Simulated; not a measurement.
# Hf2Co2, BLYP: a self-consistent calculation at fixed positions

Program: an electronic-structure code (development build), plane waves with its own PAW datasets. The cell is disordered. It was generated, and needn't be a real material.

## Input

Lengths are in Å, energies in eV and positions fractional. Keys for the starting density, mixing and convergence are left out.

```yaml
crystal:
  lattice:
    - [3.453822, 0.026435, 0.45942]
    - [-0.012025, 3.665377, 0.09807]
    - [0.019701, 0.06874, 4.66282]
  atoms:
    - { symbol: Hf, position: [0.770139, 0.045812, 0.180161] }
    - { symbol: Hf, position: [0.199684, 0.35783, 0.701019] }
    - { symbol: Co, position: [0.297467, 0.549331, 0.185043] }
    - { symbol: Co, position: [0.672356, 0.85431, 0.696137] }
kpoints:
  mp_grid: { grid: [5, 5, 4], shift: [0.5, 0.0, 0.5] }
magnetization:
  spin_polarized: false
scf:
  occupations: { method: fermi_dirac, width: 0.1312 }
  lower_state_search: "off"
hamiltonian:
  pseudopotentials: { kind: paw }
  xc: blyp
basis:
  ecutwfc: 420
```

## Result

- Free energy: -41758.3823 eV per cell, -10439.5956 eV per atom (its zero depends on the PAW datasets)
- Energy extrapolated to zero smearing: -41758.3023 eV per cell
- Valence electrons: 86
- k-points at the start of the run: 50
- Spin: not polarised

Electrons near each atom are the smooth valence density's integral over a sphere (radii in Å: Hf 1.40, Co 1.39). The spheres may overlap, only waves up to 11 Å⁻¹ are summed, and the values aren't ionic charges.

| Atom | Electrons |
|---|---|
| Hf 1 | 24.48 |
| Hf 2 | 24.48 |
| Co 3 | 17.28 |
| Co 4 | 17.28 |

Long-wave Fourier components of the smooth valence density, as its integral over the cell times exp(-iG·r), in electrons:

| h k l | d, Å | Re | Im |
|---|---|---|---|
| 0 0 1 | 4.616 | 3.59 | 1.41 |
| 0 1 0 | 3.663 | 1.76 | -5.64 |
| 1 0 0 | 3.452 | -2.06 | -0.20 |
| 1 0 1 | 2.965 | 9.40 | 4.75 |
| 0 1 1 | 2.928 | 5.40 | -6.74 |
| 0 1 -1 | 2.814 | 0.48 | 6.79 |
| 1 0 -1 | 2.600 | -8.51 | 2.43 |
| 1 1 0 | 2.515 | -12.9 | 30.8 |
| 1 -1 0 | 2.510 | 10.5 | 49.6 |
| 1 1 1 | 2.337 | 26.0 | -26.7 |
| 0 0 2 | 2.308 | -36.3 | -33.6 |
| 1 -1 1 | 2.273 | -2.81 | 16.8 |
| 1 -1 -1 | 2.142 | -6.31 | -9.60 |
| 1 1 -1 | 2.099 | -0.89 | 36.9 |

This state isn't known to be the ground state.
